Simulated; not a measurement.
# Ca2Tl6, PBE with spin-orbit coupling: a self-consistent calculation at fixed positions

Program: an electronic-structure code (development build), plane waves with its own PAW datasets. The cell is strained, with displaced atoms. It was generated, and needn't be a real material.

## Input

Lengths are in Å, energies in eV and positions fractional. Keys for the starting density, mixing and convergence are left out.

```yaml
crystal:
  lattice:
    - [9.329966, -0.018538, -0.118993]
    - [-0.009269, 4.73864, -0.232625]
    - [-0.059497, -0.232625, 4.547556]
  atoms:
    - { symbol: Ca, position: [0.002085, 0.951903, 0.952554] }
    - { symbol: Ca, position: [0.525844, 0.003593, 0.022431] }
    - { symbol: Tl, position: [0.992902, 0.461126, 0.47445] }
    - { symbol: Tl, position: [0.498214, 0.40813, 0.588958] }
    - { symbol: Tl, position: [0.286503, 0.076246, 0.51662] }
    - { symbol: Tl, position: [0.75188, 0.970563, 0.55102] }
    - { symbol: Tl, position: [0.259868, 0.525656, 0.00284] }
    - { symbol: Tl, position: [0.708355, 0.489061, 0.027073] }
kpoints:
  mp_grid: { grid: [2, 4, 4], shift: [0.5, 0.5, 0.0] }
magnetization:
  noncollinear: true
  spin_orbit: true
scf:
  occupations: { method: methfessel_paxton, width: 0.0101 }
hamiltonian:
  pseudopotentials: { kind: paw_fr }
  xc: pbe
basis:
  ecutwfc: 420
```

## Result

- Free energy: -72512.7318 eV per cell, -9064.0915 eV per atom (its zero depends on the PAW datasets)
- Energy extrapolated to zero smearing: -72512.7317 eV per cell
- Valence electrons: 98
- k-points at the start of the run: 16
- Spin: spinor wavefunctions, with every site's spin moment under 0.01 μB

Electrons near each atom are the smooth valence density's integral over a sphere (radii in Å: Ca 1.40, Tl 1.40). The spheres may overlap, only waves up to 11 Å⁻¹ are summed, and the values aren't ionic charges.

| Atom | Electrons |
|---|---|
| Ca 1 | 8.47 |
| Ca 2 | 8.65 |
| Tl 3 | 11.36 |
| Tl 4 | 11.62 |
| Tl 5 | 11.50 |
| Tl 6 | 11.42 |
| Tl 7 | 11.38 |
| Tl 8 | 11.47 |

Long-wave Fourier components of the smooth valence density, as its integral over the cell times exp(-iG·r), in electrons:

| h k l | d, Å | Re | Im |
|---|---|---|---|
| 1 0 0 | 9.328 | -6.36 | 1.71 |
| 0 1 0 | 4.721 | -4.21 | -7.46 |
| 2 0 0 | 4.664 | -2.66 | -0.65 |
| 0 0 1 | 4.529 | -2.93 | 6.92 |
| 1 -1 0 | 4.222 | 3.32 | -4.09 |
| 1 1 0 | 4.202 | -3.91 | 8.18 |
| 1 0 -1 | 4.117 | -2.07 | 3.49 |
| 1 0 1 | 4.033 | -2.69 | -2.45 |
| 0 1 -1 | 3.445 | -6.20 | 6.86 |
| 2 -1 0 | 3.328 | -3.26 | 6.61 |
| 2 1 0 | 3.308 | -0.50 | -0.22 |
| 2 0 -1 | 3.293 | -1.38 | -11.2 |
| 1 1 -1 | 3.248 | 17.3 | -5.28 |
| 1 -1 1 | 3.215 | -0.79 | 8.83 |

This state isn't known to be the ground state.
